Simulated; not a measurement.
# Rh2Te2, PBEsol: a self-consistent calculation at fixed positions

Program: an electronic-structure code (development build), plane waves with its own PAW datasets. The cell is a known structure type with other elements put in, at an estimated volume. It was generated, and needn't be a real material.

## Input

Lengths are in Å, energies in eV and positions fractional. Keys for the starting density, mixing and convergence are left out.

```yaml
crystal:
  lattice:
    - [2.202167, 3.814261, 0.0]
    - [-2.202167, 3.814261, 0.0]
    - [0.0, 0.0, 7.142427]
  atoms:
    - { symbol: Rh, position: [0.33333, 0.33334, 0.0] }
    - { symbol: Rh, position: [0.66666, 0.66667, 0.5] }
    - { symbol: Te, position: [0.33333, 0.33334, 0.385] }
    - { symbol: Te, position: [0.66666, 0.66667, 0.885] }
kpoints:
  mp_grid: { grid: [5, 5, 3], shift: [0.0, 0.0, 0.0] }
magnetization:
  spin_polarized: false
scf:
  occupations: { method: fermi_dirac, width: 0.1242 }
  lower_state_search: "off"
hamiltonian:
  pseudopotentials: { kind: paw }
  xc: pbesol
basis:
  ecutwfc: 420
```

## Result

- Free energy: -26479.6195 eV per cell, -6619.9049 eV per atom (its zero depends on the PAW datasets)
- Energy extrapolated to zero smearing: -26479.5096 eV per cell
- Valence electrons: 66
- k-points at the start of the run: 10
- Spin: not polarised

Electrons near each atom are the smooth valence density's integral over a sphere (radii in Å: Rh 1.40, Te 1.40). The spheres may overlap, only waves up to 11 Å⁻¹ are summed, and the values aren't ionic charges.

| Atom | Electrons |
|---|---|
| Rh 1 | 16.07 |
| Rh 2 | 16.07 |
| Te 3 | 14.05 |
| Te 4 | 14.05 |

Long-wave Fourier components of the smooth valence density, as its integral over the cell times exp(-iG·r), in electrons:

| h k l | d, Å | Re | Im |
|---|---|---|---|
| 0 1 0 | 3.814 | -23.7 | 0.00 |
| 1 0 0 | 3.814 | -23.7 | 0.00 |
| 1 1 0 | 3.814 | -23.7 | 0.00 |
| 0 0 2 | 3.571 | 26.9 | 21.1 |
| 0 1 1 | 3.365 | -11.7 | -6.91 |
| 0 1 -1 | 3.365 | 11.7 | -6.91 |
| 1 0 1 | 3.365 | -11.7 | -6.91 |
| 1 0 -1 | 3.365 | 11.7 | -6.91 |
| 1 1 1 | 3.365 | 11.7 | 6.91 |
| 1 1 -1 | 3.365 | -11.7 | 6.91 |
| 0 1 2 | 2.607 | -10.4 | -8.11 |
| 0 1 -2 | 2.607 | -10.4 | 8.11 |
| 1 0 2 | 2.607 | -10.4 | -8.11 |
| 1 0 -2 | 2.607 | -10.4 | 8.11 |

This state isn't known to be the ground state.
